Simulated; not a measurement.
# Au2Ta2, PBE: a self-consistent calculation at fixed positions

Program: an electronic-structure code (development build), plane waves with its own PAW datasets. The cell is a slab in vacuum. It was generated, and needn't be a real material.

## Input

Lengths are in Å, energies in eV and positions fractional. Keys for the starting density, mixing and convergence are left out.

```yaml
crystal:
  lattice:
    - [3.613582, 0.0, 0.0]
    - [1.811326, 3.145322, 0.0]
    - [0.0, 0.0, 16.086508]
  atoms:
    - { symbol: Au, position: [0.709761, 0.803687, 0.148851] }
    - { symbol: Au, position: [0.437393, 0.366921, 0.350903] }
    - { symbol: Ta, position: [0.459506, 0.401257, 0.054315] }
    - { symbol: Ta, position: [0.052186, 0.098197, 0.255866] }
kpoints:
  mp_grid: { grid: [6, 6, 1], shift: [0.5, 0.0, 0.0] }
magnetization:
  spin_polarized: false
scf:
  occupations: { method: fermi_dirac }
  lower_state_search: "off"
hamiltonian:
  pseudopotentials: { kind: paw }
  xc: pbe
basis:
  ecutwfc: 420
```

## Result

- Free energy: -46157.7494 eV per cell, -11539.4373 eV per atom (its zero depends on the PAW datasets)
- Energy extrapolated to zero smearing: -46157.6433 eV per cell
- Valence electrons: 64
- k-points at the start of the run: 18
- Spin: not polarised

Electrons near each atom are the smooth valence density's integral over a sphere (radii in Å: Au 1.40, Ta 1.40). The spheres may overlap, only waves up to 11 Å⁻¹ are summed, and the values aren't ionic charges.

| Atom | Electrons |
|---|---|
| Au 1 | 18.36 |
| Au 2 | 17.97 |
| Ta 3 | 11.01 |
| Ta 4 | 11.19 |

Long-wave Fourier components of the smooth valence density, as its integral over the cell times exp(-iG·r), in electrons:

| h k l | d, Å | Re | Im |
|---|---|---|---|
| 0 0 1 | 16.087 | 11.4 | -46.9 |
| 0 0 2 | 8.043 | -13.1 | -6.51 |
| 0 0 3 | 5.362 | 6.39 | -9.15 |
| 0 0 4 | 4.022 | -13.4 | -9.89 |
| 0 0 5 | 3.217 | -2.59 | 10.8 |
| 0 1 0 | 3.145 | -3.95 | -5.39 |
| 1 1 0 | 3.135 | 0.24 | 12.0 |
| 1 0 0 | 3.131 | -14.2 | 3.26 |
| 0 1 1 | 3.087 | -1.43 | 8.09 |
| 0 1 -1 | 3.087 | 5.07 | 8.78 |
| 1 1 1 | 3.077 | 0.63 | -0.09 |
| 1 1 -1 | 3.077 | -11.8 | -2.09 |
| 1 0 1 | 3.074 | 1.45 | 15.2 |
| 1 0 -1 | 3.074 | -4.36 | 0.86 |

This state isn't known to be the ground state.
